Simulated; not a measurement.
# I2, r2SCAN: a self-consistent calculation at fixed positions

Program: an electronic-structure code (development build), plane waves with its own PAW datasets. The cell is a crystal's, with a point defect. It was generated, and needn't be a real material.

## Input

Lengths are in Å, energies in eV and positions fractional. Keys for the starting density, mixing and convergence are left out.

```yaml
crystal:
  lattice:
    - [2.19478, 3.811575, -0.001377]
    - [-2.199175, 3.814113, -0.007677]
    - [0.009788, -0.008122, 6.836883]
  atoms:
    - { symbol: I, position: [0.391309, 0.40264, 0.3122] }
    - { symbol: I, position: [0.749687, 0.7014, 0.789217] }
kpoints:
  mp_grid: { grid: [5, 5, 3], shift: [0.5, 0.0, 0.5] }
magnetization:
  spin_polarized: false
scf:
  occupations: { method: methfessel_paxton, width: 0.1073 }
  lower_state_search: "off"
hamiltonian:
  pseudopotentials: { kind: paw }
  xc: r2scan
basis:
  ecutwfc: 500
```

## Result

- Free energy: -15054.2211 eV per cell, -7527.1105 eV per atom (its zero depends on the PAW datasets)
- Energy extrapolated to zero smearing: -15054.2190 eV per cell
- Valence electrons: 34
- k-points at the start of the run: 38
- Spin: not polarised

Electrons near each atom are the smooth valence density's integral over a sphere (radii in Å: I 1.40). The spheres may overlap, only waves up to 11 Å⁻¹ are summed, and the values aren't ionic charges.

| Atom | Electrons |
|---|---|
| I 1 | 14.83 |
| I 2 | 14.83 |

Long-wave Fourier components of the smooth valence density, as its integral over the cell times exp(-iG·r), in electrons:

| h k l | d, Å | Re | Im |
|---|---|---|---|
| 0 0 1 | 6.837 | -2.07 | 0.68 |
| 1 1 0 | 3.813 | -8.13 | 7.87 |
| 0 1 0 | 3.809 | -13.4 | 4.53 |
| 1 0 0 | 3.805 | -9.27 | 4.40 |
| 0 0 2 | 3.418 | -17.7 | 13.1 |
| 1 1 -1 | 3.333 | -16.6 | 8.02 |
| 0 1 -1 | 3.333 | 18.5 | -0.15 |
| 1 0 1 | 3.327 | -13.7 | 13.1 |
| 1 1 1 | 3.327 | 9.22 | -17.6 |
| 1 0 -1 | 3.323 | 20.1 | -2.51 |
| 0 1 1 | 3.322 | -13.2 | 9.97 |
| 0 1 -2 | 2.549 | 7.67 | 2.46 |
| 1 1 -2 | 2.548 | 10.2 | -1.36 |
| 1 0 2 | 2.545 | 4.50 | -8.43 |

This state isn't known to be the ground state.
